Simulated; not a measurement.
# HfLi2F6P, PBE: a self-consistent calculation at fixed positions

Program: an electronic-structure code (development build), plane waves with its own PAW datasets. The cell is a crystal's, with a point defect. It was generated, and needn't be a real material.

## Input

Lengths are in Å, energies in eV and positions fractional. Keys for the starting density, mixing and convergence are left out.

```yaml
crystal:
  lattice:
    - [2.704985, 4.687464, -0.006995]
    - [-2.705669, 4.687858, -0.012869]
    - [0.005484, -0.010708, 5.077176]
  atoms:
    - { symbol: Hf, position: [0.005984, 0.000798, 0.996438] }
    - { symbol: Li, position: [0.325078, 0.324425, 0.50007] }
    - { symbol: Li, position: [0.675904, 0.653499, 0.489489] }
    - { symbol: F, position: [0.001124, 0.321874, 0.259414] }
    - { symbol: F, position: [0.664532, 0.00347, 0.266062] }
    - { symbol: F, position: [0.322555, 0.668759, 0.258799] }
    - { symbol: F, position: [0.673113, 0.324049, 0.746858] }
    - { symbol: F, position: [0.3262, 0.996677, 0.747844] }
    - { symbol: F, position: [0.006887, 0.658129, 0.741849] }
    - { symbol: P, position: [0.398117, 0.208089, 0.022261] }
kpoints:
  mp_grid: { grid: [4, 4, 4], shift: [0.5, 0.0, 0.5] }
magnetization:
  spin_polarized: false
scf:
  occupations: { method: fermi_dirac }
  lower_state_search: "off"
hamiltonian:
  pseudopotentials: { kind: paw }
  xc: pbe
basis:
  ecutwfc: 420
```

## Result

- Free energy: -21741.6896 eV per cell, -2174.1690 eV per atom (its zero depends on the PAW datasets)
- Energy extrapolated to zero smearing: -21741.6357 eV per cell
- Valence electrons: 79
- k-points at the start of the run: 32
- Spin: not polarised

Electrons near each atom are the smooth valence density's integral over a sphere (radii in Å: Hf 1.40, Li 1.40, F 0.96, P 1.39). The spheres may overlap, only waves up to 11 Å⁻¹ are summed, and the values aren't ionic charges.

| Atom | Electrons |
|---|---|
| Hf 1 | 23.82 |
| Li 2 | 2.90 |
| Li 3 | 2.70 |
| F 4 | 6.72 |
| F 5 | 6.76 |
| F 6 | 6.68 |
| F 7 | 6.71 |
| F 8 | 6.74 |
| F 9 | 6.68 |
| P 10 | 4.86 |

Long-wave Fourier components of the smooth valence density, as its integral over the cell times exp(-iG·r), in electrons:

| h k l | d, Å | Re | Im |
|---|---|---|---|
| 0 0 1 | 5.077 | 18.7 | -0.05 |
| 1 1 0 | 4.688 | 17.1 | 0.92 |
| 0 1 0 | 4.686 | 20.2 | -3.90 |
| 1 0 0 | 4.686 | 17.5 | -3.27 |
| 1 1 -1 | 3.451 | 19.1 | -0.35 |
| 0 1 -1 | 3.451 | 21.5 | -2.31 |
| 1 0 -1 | 3.444 | 18.9 | -3.04 |
| 1 0 1 | 3.443 | 18.1 | -1.45 |
| 1 1 1 | 3.437 | 19.2 | 0.96 |
| 0 1 1 | 3.437 | 20.9 | -2.15 |
| 1 2 0 | 2.706 | 5.01 | -0.15 |
| 2 1 0 | 2.706 | 5.73 | -1.69 |
| 1 -1 0 | 2.705 | 3.70 | -1.66 |
| 0 0 2 | 2.539 | -9.37 | 1.85 |

This state isn't known to be the ground state.
